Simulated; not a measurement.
# F3RbCa, LDA with spin-orbit coupling: a self-consistent calculation at fixed positions

Program: an electronic-structure code (development build), plane waves with its own PAW datasets. The cell is a known structure type with other elements put in, at an estimated volume, with no exact symmetry. It was generated, and needn't be a real material.

## Input

Lengths are in Å, energies in eV and positions fractional. Keys for the starting density, mixing and convergence are left out.

```yaml
crystal:
  lattice:
    - [4.47589291, 0.08105902, -0.01795952]
    - [0.08105902, 4.49030866, 0.01669078]
    - [-0.01795952, 0.01669078, 4.45902286]
  atoms:
    - { symbol: F, position: [0.980062, 0.500442, 0.502948] }
    - { symbol: F, position: [0.495406, 0.012306, 0.504189] }
    - { symbol: F, position: [0.499151, 0.494925, 0.0108] }
    - { symbol: Rb, position: [0.996241, 0.989399, 0.990394] }
    - { symbol: Ca, position: [0.507029, 0.504254, 0.507179] }
kpoints:
  mp_grid: { grid: [4, 4, 4], shift: [0.0, 0.0, 0.0] }
magnetization:
  noncollinear: true
  spin_orbit: true
scf:
  occupations: { method: gaussian, width: 0.0166 }
hamiltonian:
  pseudopotentials: { kind: paw_fr }
  xc: lda
basis:
  ecutwfc: 420
```

## Result

- Free energy: -7334.1741 eV per cell, -1466.8348 eV per atom (its zero depends on the PAW datasets)
- Energy extrapolated to zero smearing: -7334.1741 eV per cell
- Valence electrons: 40
- k-points at the start of the run: 36
- Spin: spinor wavefunctions, with every site's spin moment under 0.01 μB

Electrons near each atom are the smooth valence density's integral over a sphere (radii in Å: F 0.96, Rb 1.40, Ca 1.40). The spheres may overlap, only waves up to 11 Å⁻¹ are summed, and the values aren't ionic charges.

| Atom | Electrons |
|---|---|
| F 1 | 6.69 |
| F 2 | 6.68 |
| F 3 | 6.68 |
| Rb 4 | 7.43 |
| Ca 5 | 8.74 |

Long-wave Fourier components of the smooth valence density, as the integral over the cell of the density times exp(-iG·r), in electrons:

| h k l | d, Å | Re | Im |
|---|---|---|---|
| 0 1 0 | 4.488 | -7.69 | -0.09 |
| 1 0 0 | 4.474 | -7.71 | 1.05 |
| 0 0 1 | 4.459 | -7.67 | 0.54 |
| 1 1 0 | 3.227 | 4.79 | -0.23 |
| 0 1 1 | 3.175 | 4.65 | 0.82 |
| 1 0 -1 | 3.171 | 4.72 | -1.08 |
| 0 1 -1 | 3.151 | 4.65 | -0.05 |
| 1 0 1 | 3.145 | 4.62 | -0.39 |
| 1 -1 0 | 3.113 | 4.62 | -1.77 |
| 1 1 -1 | 2.615 | 13.6 | 1.37 |
| 1 1 1 | 2.614 | 13.6 | 1.08 |
| 1 -1 -1 | 2.566 | 13.3 | 1.12 |
| 1 -1 1 | 2.539 | 13.2 | 0.83 |
| 0 2 0 | 2.244 | 20.1 | -0.34 |

This state isn't known to be the ground state.
